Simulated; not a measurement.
# ZnH2, PBE: a self-consistent calculation at fixed positions

Program: an electronic-structure code (development build), plane waves with its own PAW datasets. The system is an isolated atom, molecule or cluster in a periodic box.

## Input

Lengths are in Å, energies in eV and positions fractional. Keys for the starting density, mixing and convergence are left out.

```yaml
crystal:
  lattice:
    - [11.120133, 0.0, 0.0]
    - [0.0, 12.639633, 0.0]
    - [0.0, 0.0, 10.053384]
  atoms:
    - { symbol: Zn, position: [0.49945422, 0.496028019, 0.498751171] }
    - { symbol: H, position: [0.549093773, 0.603300414, 0.501248829] }
    - { symbol: H, position: [0.450906227, 0.396699586, 0.499558946] }
kpoints:
  mp_grid: { grid: [1, 1, 1], shift: [0.0, 0.0, 0.0] }
magnetization:
  spin_polarized: false
scf:
  occupations: { method: fermi_dirac }
  lower_state_search: "off"
hamiltonian:
  pseudopotentials: { kind: paw }
  xc: pbe
basis:
  ecutwfc: 420
```

## Result

- Free energy: -3349.2374 eV per cell, -1116.4125 eV per atom (its zero depends on the PAW datasets)
- Energy extrapolated to zero smearing: -3349.2374 eV per cell
- Valence electrons: 14
- k-points at the start of the run: 1
- Spin: not polarised

Electrons near each atom are the smooth valence density's integral over a sphere (radii in Å: Zn 1.40, H 0.66). The spheres may overlap, only waves up to 11 Å⁻¹ are summed, and the values aren't ionic charges.

| Atom | Electrons |
|---|---|
| Zn 1 | 11.57 |
| H 2 | 0.71 |
| H 3 | 0.77 |

Long-wave Fourier components of the smooth valence density, as its integral over the cell times exp(-iG·r), in electrons:

| h k l | d, Å | Re | Im |
|---|---|---|---|
| 0 1 0 | 12.640 | -13.2 | -0.28 |
| 1 0 0 | 11.120 | -13.5 | -0.04 |
| 0 0 1 | 10.053 | -13.5 | -0.08 |
| 1 1 0 | 8.349 | 12.3 | 0.31 |
| 1 -1 0 | 8.349 | 13.2 | -0.23 |
| 0 1 1 | 7.868 | 12.7 | 0.35 |
| 0 1 -1 | 7.868 | 12.7 | 0.19 |
| 1 0 1 | 7.457 | 13.0 | 0.12 |
| 1 0 -1 | 7.457 | 13.0 | -0.04 |
| 1 1 1 | 6.423 | -11.9 | -0.38 |
| 1 1 -1 | 6.423 | -11.9 | -0.22 |
| 1 -1 1 | 6.423 | -12.7 | 0.15 |
| 1 -1 -1 | 6.423 | -12.7 | 0.31 |
| 0 2 0 | 6.320 | 11.1 | 0.52 |

This state isn't known to be the ground state.
